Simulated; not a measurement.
# O6EuTa2Nb, PBE: a self-consistent calculation at fixed positions

Program: an electronic-structure code (development build), plane waves with its own PAW datasets. The cell is a crystal's, with a point defect. It was generated, and needn't be a real material.

## Input

Lengths are in Å, energies in eV and positions fractional. Keys for the starting density, mixing and convergence are left out.

```yaml
crystal:
  lattice:
    - [4.025651, -0.037727, 0.057986]
    - [-0.037727, 4.00641, 0.090836]
    - [0.116598, 0.182652, 8.17655]
  atoms:
    - { symbol: O, position: [0.002016, 0.508255, 0.22048] }
    - { symbol: O, position: [0.994147, 0.512422, 0.782634] }
    - { symbol: O, position: [0.488356, 0.499684, 0.495397] }
    - { symbol: O, position: [0.492862, 0.492372, 0.002841] }
    - { symbol: Eu, position: [7.4e-05, 0.992964, 0.998866] }
    - { symbol: O, position: [0.494551, 0.003561, 0.22322] }
    - { symbol: O, position: [0.499229, 0.006489, 0.7765] }
    - { symbol: Ta, position: [0.50495, 0.487875, 0.258566] }
    - { symbol: Ta, position: [0.493818, 0.503727, 0.743083] }
    - { symbol: Nb, position: [0.005005, 0.995938, 0.531962] }
kpoints:
  mp_grid: { grid: [5, 5, 3], shift: [0.5, 0.5, 0.0] }
magnetization:
  spin_polarized: false
scf:
  occupations: { method: fermi_dirac }
  lower_state_search: "off"
hamiltonian:
  pseudopotentials: { kind: paw }
  xc: pbe
basis:
  ecutwfc: 420
```

## Result

- Free energy: -36586.9390 eV per cell, -3658.6939 eV per atom (its zero depends on the PAW datasets)
- Energy extrapolated to zero smearing: -36586.4460 eV per cell
- Valence electrons: 92
- k-points at the start of the run: 38
- Spin: not polarised

Electrons near each atom are the smooth valence density's integral over a sphere (radii in Å: O 0.95, Eu 1.40, Ta 1.40, Nb 1.40). The spheres may overlap, only waves up to 11 Å⁻¹ are summed, and the values aren't ionic charges.

| Atom | Electrons |
|---|---|
| O 1 | 5.74 |
| O 2 | 5.74 |
| O 3 | 5.73 |
| O 4 | 5.72 |
| Eu 5 | 14.68 |
| O 6 | 5.75 |
| O 7 | 5.75 |
| Ta 8 | 11.75 |
| Ta 9 | 11.71 |
| Nb 10 | 11.01 |

Long-wave Fourier components of the smooth valence density, as its integral over the cell times exp(-iG·r), in electrons:

| h k l | d, Å | Re | Im |
|---|---|---|---|
| 0 0 1 | 8.168 | 7.04 | 2.17 |
| 0 0 2 | 4.084 | -5.79 | -2.91 |
| 1 0 0 | 4.024 | -6.50 | -1.03 |
| 0 1 0 | 4.003 | -6.51 | 0.41 |
| 0 1 1 | 3.661 | 2.77 | 2.07 |
| 1 0 1 | 3.652 | 4.41 | 2.26 |
| 1 0 -1 | 3.568 | 3.96 | -1.51 |
| 0 1 -1 | 3.532 | 4.49 | -1.73 |
| 0 1 2 | 2.926 | 19.2 | -2.45 |
| 1 0 2 | 2.909 | 19.1 | -3.10 |
| 1 -1 0 | 2.866 | 19.2 | -1.90 |
| 1 0 -2 | 2.825 | 18.8 | 1.85 |
| 1 1 0 | 2.810 | 18.7 | 2.00 |
| 0 1 -2 | 2.796 | 17.8 | 3.12 |

This state isn't known to be the ground state.
